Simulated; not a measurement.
# Mn2F6Ag2, r2SCAN: a self-consistent calculation at fixed positions

Program: an electronic-structure code (development build), plane waves with its own PAW datasets. The cell is a known structure type with other elements put in, then strained and with its atoms displaced. It was generated, and needn't be a real material.

## Input

Lengths are in Å, energies in eV and positions fractional. Keys for the starting density, mixing and convergence are left out.

```yaml
crystal:
  lattice:
    - [-2.899054, 2.723929, 3.738275]
    - [2.796156, -2.778813, 3.702236]
    - [2.935389, 2.815148, -3.77947]
  atoms:
    - { symbol: Mn, position: [0.509812, 0.030279, 0.502499] }
    - { symbol: Mn, position: [0.97917, 0.472555, 0.479099] }
    - { symbol: F, position: [0.748533, 0.219675, 0.479002] }
    - { symbol: F, position: [0.260161, 0.771316, 0.507908] }
    - { symbol: Ag, position: [0.248807, 0.262839, 0.983725] }
    - { symbol: Ag, position: [0.756345, 0.73764, 0.025987] }
    - { symbol: F, position: [0.723639, 0.237365, 0.969391] }
    - { symbol: F, position: [0.223121, 0.243733, 0.495059] }
    - { symbol: F, position: [0.277949, 0.762088, 0.062533] }
    - { symbol: F, position: [0.768203, 0.721175, 0.508344] }
kpoints:
  mp_grid: { grid: [4, 4, 5], shift: [0.0, 0.5, 0.5] }
magnetization:
  spin_polarized: false
scf:
  occupations: { method: methfessel_paxton, width: 0.1028 }
  lower_state_search: "off"
hamiltonian:
  pseudopotentials: { kind: paw }
  xc: r2scan
basis:
  ecutwfc: 500
```

## Result

- Free energy: -27870.4837 eV per cell, -2787.0484 eV per atom (its zero depends on the PAW datasets)
- Energy extrapolated to zero smearing: -27870.4810 eV per cell
- Valence electrons: 110
- k-points at the start of the run: 40
- Spin: not polarised

Electrons near each atom are the smooth valence density's integral over a sphere (radii in Å: Mn 1.40, F 0.96, Ag 1.40). The spheres may overlap, only waves up to 11 Å⁻¹ are summed, and the values aren't ionic charges.

| Atom | Electrons |
|---|---|
| Mn 1 | 16.09 |
| Mn 2 | 15.44 |
| F 3 | 6.91 |
| F 4 | 6.76 |
| Ag 5 | 17.78 |
| Ag 6 | 17.78 |
| F 7 | 6.77 |
| F 8 | 6.78 |
| F 9 | 6.78 |
| F 10 | 6.77 |

Long-wave Fourier components of the smooth valence density, as the integral over the cell of the density times exp(-iG·r), in electrons:

| h k l | d, Å | Re | Im |
|---|---|---|---|
| 1 0 -1 | 4.600 | -3.84 | -0.42 |
| 0 1 0 | 4.481 | -0.40 | -4.43 |
| 0 1 -1 | 4.473 | -8.50 | 2.30 |
| 1 0 0 | 4.412 | -0.17 | 2.38 |
| 0 0 1 | 4.007 | -6.85 | -3.82 |
| 1 -1 0 | 3.957 | -6.35 | -1.72 |
| 1 1 -1 | 3.719 | 6.15 | 2.32 |
| 1 -1 -1 | 2.865 | 33.9 | -1.12 |
| 1 -1 1 | 2.769 | 33.6 | 2.83 |
| 1 1 -2 | 2.767 | -32.4 | 0.22 |
| 2 0 -1 | 2.721 | -32.9 | -1.46 |
| 0 2 -1 | 2.699 | -31.2 | 2.22 |
| 1 1 0 | 2.687 | -32.0 | -1.54 |
| 1 0 -2 | 2.442 | 0.56 | -0.53 |

This state isn't known to be the ground state. Spin polarisation was switched off, and a magnetic state may lie much lower.
